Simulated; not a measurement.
# Cs2Y2I2Se6, r2SCAN: a self-consistent calculation at fixed positions

Program: an electronic-structure code (development build), plane waves with its own PAW datasets. The cell is a known structure type with other elements put in, at an estimated volume. It was generated, and needn't be a real material.

## Input

Lengths are in Å, energies in eV and positions fractional. Keys for the starting density, mixing and convergence are left out.

```yaml
crystal:
  lattice:
    - [4.374342, 0.0, 0.0]
    - [2.187171, -8.162803, 0.0]
    - [0.0, 0.0, -11.418223]
  atoms:
    - { symbol: Cs, position: [0.74239, 0.51522, 0.75] }
    - { symbol: Cs, position: [0.25761, 0.48478, 0.25] }
    - { symbol: "Y", position: [0.0, 0.0, 0.0] }
    - { symbol: "Y", position: [0.0, 0.0, 0.5] }
    - { symbol: I, position: [0.45766, 0.08468, 0.75] }
    - { symbol: I, position: [0.54234, 0.91532, 0.25] }
    - { symbol: Se, position: [0.37962, 0.24076, 0.95493] }
    - { symbol: Se, position: [0.62038, 0.75924, 0.45493] }
    - { symbol: Se, position: [0.62038, 0.75924, 0.04507] }
    - { symbol: Se, position: [0.37962, 0.24076, 0.54507] }
    - { symbol: Se, position: [0.05921, 0.88158, 0.75] }
    - { symbol: Se, position: [0.94079, 0.11842, 0.25] }
kpoints:
  mp_grid: { grid: [4, 3, 2], shift: [0.0, 0.0, 0.0] }
magnetization:
  spin_polarized: false
scf:
  occupations: { method: fermi_dirac, width: 0.0832 }
  lower_state_search: "off"
hamiltonian:
  pseudopotentials: { kind: paw }
  xc: r2scan
basis:
  ecutwfc: 500
```

## Result

- Free energy: -67024.1665 eV per cell, -5585.3472 eV per atom (its zero depends on the PAW datasets)
- Energy extrapolated to zero smearing: -67024.0566 eV per cell
- Valence electrons: 170
- k-points at the start of the run: 14
- Spin: not polarised

Electrons near each atom are the smooth valence density's integral over a sphere (radii in Å: Cs 1.40, Y 1.40, I 1.40, Se 1.40). The spheres may overlap, only waves up to 11 Å⁻¹ are summed, and the values aren't ionic charges.

| Atom | Electrons |
|---|---|
| Cs 1 | 6.66 |
| Cs 2 | 6.66 |
| Y 3 | 8.64 |
| Y 4 | 8.64 |
| I 5 | 15.13 |
| I 6 | 15.13 |
| Se 7 | 15.03 |
| Se 8 | 15.03 |
| Se 9 | 15.03 |
| Se 10 | 15.03 |
| Se 11 | 15.10 |
| Se 12 | 15.10 |

Long-wave Fourier components of the smooth valence density, as its integral over the cell times exp(-iG·r), in electrons:

| h k l | d, Å | Re | Im |
|---|---|---|---|
| 0 1 0 | 8.163 | 56.8 | 0.00 |
| 0 1 1 | 6.640 | 10.3 | 0.00 |
| 0 1 -1 | 6.640 | -10.3 | 0.00 |
| 0 0 2 | 5.709 | -4.87 | 0.00 |
| 0 1 2 | 4.678 | -14.3 | 0.00 |
| 0 1 -2 | 4.678 | -14.3 | 0.00 |
| 1 0 0 | 4.225 | -24.5 | 0.00 |
| 1 1 0 | 4.225 | -24.5 | 0.00 |
| 0 2 0 | 4.081 | -14.2 | 0.00 |
| 1 0 1 | 3.963 | 16.2 | 0.00 |
| 1 0 -1 | 3.963 | -16.2 | 0.00 |
| 1 1 1 | 3.963 | -16.2 | 0.00 |
| 1 1 -1 | 3.963 | 16.2 | 0.00 |
| 0 2 1 | 3.843 | -0.71 | 0.00 |

This state isn't known to be the ground state.
